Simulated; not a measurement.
# Tl4Ca2F8, r2SCAN: a self-consistent calculation at fixed positions

Program: an electronic-structure code (development build), plane waves with its own PAW datasets. The cell is a known structure type with other elements put in, at an estimated volume. It was generated, and needn't be a real material.

## Input

Lengths are in Å, energies in eV and positions fractional. Keys for the starting density, mixing and convergence are left out.

```yaml
crystal:
  lattice:
    - [3.435806, 0.0, 0.0]
    - [1.717903, -5.693799, 0.0]
    - [0.0, 0.0, -10.826587]
  atoms:
    - { symbol: Tl, position: [0.3652, 0.2696, 0.9275] }
    - { symbol: Tl, position: [0.6348, 0.7304, 0.4275] }
    - { symbol: Tl, position: [0.6348, 0.7304, 0.0725] }
    - { symbol: Tl, position: [0.3652, 0.2696, 0.5725] }
    - { symbol: Ca, position: [0.1076, 0.7848, 0.75] }
    - { symbol: Ca, position: [0.8924, 0.2152, 0.25] }
    - { symbol: F, position: [0.287, 0.426, 0.372] }
    - { symbol: F, position: [0.713, 0.574, 0.872] }
    - { symbol: F, position: [0.713, 0.574, 0.628] }
    - { symbol: F, position: [0.287, 0.426, 0.128] }
    - { symbol: F, position: [0.0, 0.0, 0.0] }
    - { symbol: F, position: [0.0, 0.0, 0.5] }
    - { symbol: F, position: [0.461, 0.078, 0.75] }
    - { symbol: F, position: [0.539, 0.922, 0.25] }
kpoints:
  mp_grid: { grid: [6, 3, 2], shift: [0.0, 0.5, 0.5] }
magnetization:
  spin_polarized: false
scf:
  occupations: { method: fermi_dirac }
  lower_state_search: "off"
hamiltonian:
  pseudopotentials: { kind: paw }
  xc: r2scan
basis:
  ecutwfc: 500
```

## Result

- Free energy: -55964.6813 eV per cell, -3997.4772 eV per atom (its zero depends on the PAW datasets)
- Energy extrapolated to zero smearing: -55964.6812 eV per cell
- Valence electrons: 128
- k-points at the start of the run: 10
- Spin: not polarised

Electrons near each atom are the smooth valence density's integral over a sphere (radii in Å: Tl 1.40, Ca 1.40, F 0.96). The spheres may overlap, only waves up to 11 Å⁻¹ are summed, and the values aren't ionic charges.

| Atom | Electrons |
|---|---|
| Tl 1 | 11.40 |
| Tl 2 | 11.40 |
| Tl 3 | 11.40 |
| Tl 4 | 11.40 |
| Ca 5 | 8.33 |
| Ca 6 | 8.33 |
| F 7 | 6.76 |
| F 8 | 6.76 |
| F 9 | 6.76 |
| F 10 | 6.76 |
| F 11 | 6.74 |
| F 12 | 6.74 |
| F 13 | 6.80 |
| F 14 | 6.80 |

Long-wave Fourier components of the smooth valence density, as its integral over the cell times exp(-iG·r), in electrons:

| h k l | d, Å | Re | Im |
|---|---|---|---|
| 0 1 0 | 5.694 | -0.71 | 0.00 |
| 0 0 2 | 5.413 | 8.94 | 0.00 |
| 0 1 1 | 5.039 | 0.53 | 0.00 |
| 0 1 -1 | 5.039 | -0.53 | 0.00 |
| 0 1 2 | 3.923 | -3.24 | 0.00 |
| 0 1 -2 | 3.923 | -3.24 | 0.00 |
| 1 0 0 | 3.289 | -16.0 | 0.00 |
| 1 1 0 | 3.289 | -16.0 | 0.00 |
| 1 0 1 | 3.147 | 3.67 | 0.00 |
| 1 0 -1 | 3.147 | -3.67 | 0.00 |
| 1 1 1 | 3.147 | -3.67 | 0.00 |
| 1 1 -1 | 3.147 | 3.67 | 0.00 |
| 0 1 3 | 3.048 | 26.9 | 0.00 |
| 0 1 -3 | 3.048 | -26.9 | 0.00 |

This state isn't known to be the ground state.
